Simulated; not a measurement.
# Ge4LiFe6, PBE: a self-consistent calculation at fixed positions

Program: an electronic-structure code (development build), plane waves with its own PAW datasets. The cell matches entry 8104029 of the Crystallography Open Database, at 1.040 times its volume per atom.

## Input

Lengths are in Å, energies in eV and positions fractional. Keys for the starting density, mixing and convergence are left out.

```yaml
crystal:
  lattice:
    - [5.112133, 0.0, 0.0]
    - [-2.556066, 4.427239, 0.0]
    - [0.0, -2.951489, 6.640534]
  atoms:
    - { symbol: Ge, position: [0.333, 0.666, 0.999] }
    - { symbol: Ge, position: [0.667, 0.334, 0.001] }
    - { symbol: Li, position: [0.0, 0.0, 0.0] }
    - { symbol: Fe, position: [0.603, 0.706, 0.309] }
    - { symbol: Fe, position: [0.603, 0.206, 0.309] }
    - { symbol: Fe, position: [0.103, 0.706, 0.309] }
    - { symbol: Fe, position: [0.397, 0.294, 0.691] }
    - { symbol: Fe, position: [0.897, 0.294, 0.691] }
    - { symbol: Fe, position: [0.397, 0.794, 0.691] }
    - { symbol: Ge, position: [0.126, 0.252, 0.378] }
    - { symbol: Ge, position: [0.874, 0.748, 0.622] }
kpoints:
  mp_grid: { grid: [4, 5, 3], shift: [0.5, 0.0, 0.5] }
magnetization:
  spin_polarized: false
scf:
  occupations: { method: fermi_dirac }
  lower_state_search: "off"
hamiltonian:
  pseudopotentials: { kind: paw }
  xc: pbe
basis:
  ecutwfc: 420
```

## Result

- Free energy: -44267.0502 eV per cell, -4024.2773 eV per atom (its zero depends on the PAW datasets)
- Energy extrapolated to zero smearing: -44266.6387 eV per cell
- Valence electrons: 155
- k-points at the start of the run: 30
- Spin: not polarised

Electrons near each atom are the smooth valence density's integral over a sphere (radii in Å: Ge 1.40, Li 1.40, Fe 1.40). The spheres may overlap, only waves up to 11 Å⁻¹ are summed, and the values aren't ionic charges.

| Atom | Electrons |
|---|---|
| Ge 1 | 13.09 |
| Ge 2 | 13.09 |
| Li 3 | 2.79 |
| Fe 4 | 15.87 |
| Fe 5 | 15.87 |
| Fe 6 | 15.87 |
| Fe 7 | 15.87 |
| Fe 8 | 15.87 |
| Fe 9 | 15.87 |
| Ge 10 | 13.16 |
| Ge 11 | 13.16 |

Long-wave Fourier components of the smooth valence density, as its integral over the cell times exp(-iG·r), in electrons:

| h k l | d, Å | Re | Im |
|---|---|---|---|
| 0 0 1 | 6.641 | -22.5 | 0.00 |
| 1 0 0 | 4.322 | -14.6 | 0.00 |
| 1 -1 0 | 4.322 | -14.6 | 0.00 |
| 0 1 -1 | 4.322 | -14.6 | 0.00 |
| 1 0 -1 | 4.046 | -16.5 | 0.00 |
| 1 -1 1 | 4.046 | -16.5 | 0.00 |
| 0 1 0 | 4.046 | -16.5 | 0.00 |
| 0 0 2 | 3.320 | -30.6 | 0.00 |
| 0 1 -2 | 3.309 | -7.88 | 0.00 |
| 1 0 1 | 3.309 | -7.88 | 0.00 |
| 1 -1 -1 | 3.309 | -7.88 | 0.00 |
| 0 1 1 | 2.962 | 1.58 | 0.00 |
| 1 0 -2 | 2.962 | 1.58 | 0.00 |
| 1 -1 2 | 2.962 | 1.58 | 0.00 |

This state isn't known to be the ground state.
